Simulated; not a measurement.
# Pd4S8, PBE: a self-consistent calculation at fixed positions

Program: an electronic-structure code (development build), plane waves with its own PAW datasets. The cell is a known structure type with other elements put in, then strained and with its atoms displaced. It was generated, and needn't be a real material.

## Input

Lengths are in Å, energies in eV and positions fractional. Keys for the starting density, mixing and convergence are left out.

```yaml
crystal:
  lattice:
    - [5.37054, 0.008425, -0.005059]
    - [0.008605, 5.574385, 0.060897]
    - [-0.006775, 0.079855, 7.342297]
  atoms:
    - { symbol: Pd, position: [0.009805, 0.999996, 0.994553] }
    - { symbol: Pd, position: [0.516278, 0.993608, 0.508008] }
    - { symbol: Pd, position: [0.522518, 0.494606, 0.985775] }
    - { symbol: Pd, position: [0.028825, 0.525884, 0.502979] }
    - { symbol: S, position: [0.101223, 0.130545, 0.413299] }
    - { symbol: S, position: [0.36763, 0.869904, 0.911997] }
    - { symbol: S, position: [0.590555, 0.428543, 0.555767] }
    - { symbol: S, position: [0.883044, 0.614952, 0.077262] }
    - { symbol: S, position: [0.884845, 0.898022, 0.574626] }
    - { symbol: S, position: [0.625541, 0.107907, 0.109932] }
    - { symbol: S, position: [0.363768, 0.616816, 0.425524] }
    - { symbol: S, position: [0.109888, 0.367076, 0.919618] }
kpoints:
  mp_grid: { grid: [4, 3, 3], shift: [0.0, 0.0, 0.0] }
magnetization:
  spin_polarized: false
scf:
  occupations: { method: fermi_dirac }
  lower_state_search: "off"
hamiltonian:
  pseudopotentials: { kind: paw }
  xc: pbe
basis:
  ecutwfc: 420
```

## Result

- Free energy: -35107.8259 eV per cell, -2925.6522 eV per atom (its zero depends on the PAW datasets)
- Energy extrapolated to zero smearing: -35107.7876 eV per cell
- Valence electrons: 120
- k-points at the start of the run: 19
- Spin: not polarised

Electrons near each atom are the smooth valence density's integral over a sphere (radii in Å: Pd 1.40, S 1.32). The spheres may overlap, only waves up to 11 Å⁻¹ are summed, and the values aren't ionic charges.

| Atom | Electrons |
|---|---|
| Pd 1 | 17.82 |
| Pd 2 | 17.60 |
| Pd 3 | 17.61 |
| Pd 4 | 17.92 |
| S 5 | 5.47 |
| S 6 | 5.47 |
| S 7 | 5.76 |
| S 8 | 5.57 |
| S 9 | 5.76 |
| S 10 | 5.29 |
| S 11 | 6.36 |
| S 12 | 5.53 |

Long-wave Fourier components of the smooth valence density, as its integral over the cell times exp(-iG·r), in electrons:

| h k l | d, Å | Re | Im |
|---|---|---|---|
| 0 0 1 | 7.341 | -1.05 | 1.81 |
| 0 1 0 | 5.573 | -0.32 | 3.21 |
| 1 0 0 | 5.370 | 0.76 | -0.64 |
| 0 1 1 | 4.486 | -0.83 | -4.18 |
| 0 1 -1 | 4.393 | 1.71 | -2.89 |
| 1 0 -1 | 4.338 | 0.14 | 3.46 |
| 1 0 1 | 4.330 | 2.36 | 1.36 |
| 1 1 0 | 3.873 | 1.76 | 2.53 |
| 1 -1 0 | 3.861 | 1.08 | 0.84 |
| 0 0 2 | 3.671 | 66.4 | 2.02 |
| 1 1 1 | 3.445 | 39.3 | -7.31 |
| 1 -1 -1 | 3.441 | 38.4 | -7.43 |
| 1 1 -1 | 3.406 | 36.9 | -8.75 |
| 1 -1 1 | 3.394 | 38.0 | -4.28 |

This state isn't known to be the ground state.
